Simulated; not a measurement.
# H2Fe2O4, a composed functional: a self-consistent calculation at fixed positions

Program: an electronic-structure code (development build), plane waves with its own PAW datasets. The cell matches entry 1538421 of the Crystallography Open Database, at 1.010 times its volume per atom.

## Input

Lengths are in Å, energies in eV and positions fractional. Keys for the starting density, mixing and convergence are left out.

```yaml
crystal:
  lattice:
    - [1.5352198, 6.27633979, 0.0]
    - [1.5352198, -6.27633979, 0.0]
    - [0.0, 0.0, -3.88320303]
  atoms:
    - { symbol: H, position: [0.0, 0.0, 0.0] }
    - { symbol: H, position: [0.0, 0.0, 0.5] }
    - { symbol: Fe, position: [0.325, 0.675, 0.75] }
    - { symbol: Fe, position: [0.675, 0.325, 0.25] }
    - { symbol: O, position: [0.706, 0.294, 0.75] }
    - { symbol: O, position: [0.294, 0.706, 0.25] }
    - { symbol: O, position: [0.925, 0.075, 0.75] }
    - { symbol: O, position: [0.075, 0.925, 0.25] }
kpoints:
  mp_grid: { grid: [6, 6, 5], shift: [0.5, 0.5, 0.5] }
magnetization:
  spin_polarized: false
scf:
  occupations: { method: fermi_dirac, width: 0.0195 }
  lower_state_search: "off"
hamiltonian:
  pseudopotentials: { kind: paw }
  xc: { exchange: b88, correlation: pbe }
basis:
  ecutwfc: 420
```

## Result

- Free energy: -11278.4516 eV per cell, -1409.8064 eV per atom (its zero depends on the PAW datasets)
- Energy extrapolated to zero smearing: -11278.4438 eV per cell
- Valence electrons: 58
- k-points at the start of the run: 36
- Spin: not polarised

Electrons near each atom are the smooth valence density's integral over a sphere (radii in Å: H 0.66, Fe 1.40, O 0.95). The spheres may overlap, only waves up to 11 Å⁻¹ are summed, and the values aren't ionic charges.

| Atom | Electrons |
|---|---|
| H 1 | 0.60 |
| H 2 | 0.60 |
| Fe 3 | 16.04 |
| Fe 4 | 16.04 |
| O 5 | 5.60 |
| O 6 | 5.60 |
| O 7 | 5.66 |
| O 8 | 5.66 |

Long-wave Fourier components of the smooth valence density, as its integral over the cell times exp(-iG·r), in electrons:

| h k l | d, Å | Re | Im |
|---|---|---|---|
| 1 -1 0 | 6.276 | -18.4 | 0.00 |
| 1 -1 1 | 3.302 | -21.9 | 0.00 |
| 1 -1 -1 | 3.302 | 21.9 | 0.00 |
| 2 -2 0 | 3.138 | -4.88 | 0.00 |
| 0 1 0 | 2.982 | -3.77 | 0.00 |
| 1 0 0 | 2.982 | -3.77 | 0.00 |
| 1 -2 0 | 2.475 | 27.5 | 0.00 |
| 2 -1 0 | 2.475 | 27.5 | 0.00 |
| 2 -2 1 | 2.441 | 4.97 | 0.00 |
| 2 -2 -1 | 2.441 | -4.97 | 0.00 |
| 0 1 1 | 2.365 | -7.00 | 0.00 |
| 0 1 -1 | 2.365 | 7.00 | 0.00 |
| 1 0 1 | 2.365 | 7.00 | 0.00 |
| 1 0 -1 | 2.365 | -7.00 | 0.00 |

This state isn't known to be the ground state.
